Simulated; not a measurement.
# Gd4Au4Ge4, r2SCAN +U: a self-consistent calculation at fixed positions

Program: an electronic-structure code (development build), plane waves with its own PAW datasets. The cell is a known structure type with other elements put in, at an estimated volume. It was generated, and needn't be a real material.

## Input

Lengths are in Å, energies in eV and positions fractional. Keys for the starting density, mixing and convergence are left out.

```yaml
crystal:
  lattice:
    - [8.99534103, 0.0, 0.0]
    - [-2.24883576, 3.89509947, 0.0]
    - [0.0, 0.0, 7.39146839]
  atoms:
    - { symbol: Gd, position: [0.0, 0.0, 0.9628], spin: 7.0 }
    - { symbol: Gd, position: [0.5, 0.0, 0.9628], spin: -7.0 }
    - { symbol: Gd, position: [0.0, 0.0, 0.4628], spin: 7.0 }
    - { symbol: Gd, position: [0.5, 0.0, 0.4628], spin: -7.0 }
    - { symbol: Au, position: [0.16665, 0.6667, 0.25], spin: 0.0 }
    - { symbol: Au, position: [0.66665, 0.6667, 0.25], spin: 0.0 }
    - { symbol: Au, position: [0.3333, 0.3333, 0.75], spin: 0.0 }
    - { symbol: Au, position: [0.8333, 0.3333, 0.75], spin: 0.0 }
    - { symbol: Ge, position: [0.16665, 0.6667, 0.6705], spin: 0.0 }
    - { symbol: Ge, position: [0.66665, 0.6667, 0.6705], spin: 0.0 }
    - { symbol: Ge, position: [0.3333, 0.3333, 0.1705], spin: 0.0 }
    - { symbol: Ge, position: [0.8333, 0.3333, 0.1705], spin: 0.0 }
kpoints:
  mp_grid: { grid: [3, 5, 3], shift: [0.5, 0.5, 0.0] }
magnetization:
  spin_polarized: true
scf:
  occupations: { method: fermi_dirac, width: 0.0226 }
hamiltonian:
  pseudopotentials: { kind: paw }
  xc: r2scan
  hubbard:
    projectors: all-electron-ortho-atomic
    sites: [{ species: Gd, l: f, u_eff: 5.54 }]
basis:
  ecutwfc: 500
```

## Result

- Free energy: -107260.6115 eV per cell, -8938.3843 eV per atom (its zero depends on the PAW datasets)
- Energy extrapolated to zero smearing: -107260.6102 eV per cell
- Valence electrons: 204
- k-points at the start of the run: 23
- Spin: collinear

Electrons near each atom are the smooth valence density's integral over a sphere (radii in Å: Gd 1.40, Au 1.40, Ge 1.40). The spheres may overlap, only waves up to 11 Å⁻¹ are summed, and the values aren't ionic charges. The spin moments are the program's own, from other spheres that don't overlap.

| Atom | Electrons | Spin moment, μB |
|---|---|---|
| Gd 1 | 15.65 | 7.13 |
| Gd 2 | 15.65 | -7.13 |
| Gd 3 | 15.65 | 7.13 |
| Gd 4 | 15.65 | -7.13 |
| Au 5 | 18.02 | 0.00 |
| Au 6 | 18.02 | 0.00 |
| Au 7 | 18.02 | 0.00 |
| Au 8 | 18.02 | 0.00 |
| Ge 9 | 13.02 | -0.01 |
| Ge 10 | 13.02 | 0.01 |
| Ge 11 | 13.02 | 0.01 |
| Ge 12 | 13.02 | -0.01 |

Long-wave Fourier components of the smooth valence density, as its integral over the cell times exp(-iG·r), in electrons:

| h k l | d, Å | Re | Im |
|---|---|---|---|
| 0 1 0 | 3.895 | -0.37 | 0.00 |
| 2 -1 0 | 3.895 | -0.40 | -0.02 |
| 2 0 0 | 3.895 | -0.40 | -0.02 |
| 0 0 2 | 3.696 | -34.9 | -14.5 |
| 0 1 1 | 3.446 | 13.6 | -17.5 |
| 0 1 -1 | 3.446 | -13.6 | -17.5 |
| 2 -1 1 | 3.446 | 13.6 | -17.5 |
| 2 -1 -1 | 3.446 | -13.6 | -17.5 |
| 2 0 1 | 3.446 | -13.6 | 17.4 |
| 2 0 -1 | 3.446 | 13.6 | 17.5 |
| 0 1 2 | 2.681 | 63.9 | 32.0 |
| 0 1 -2 | 2.681 | 63.9 | -32.0 |
| 2 -1 2 | 2.681 | 63.9 | 32.0 |
| 2 -1 -2 | 2.681 | 63.9 | -32.0 |

This state isn't known to be the ground state.
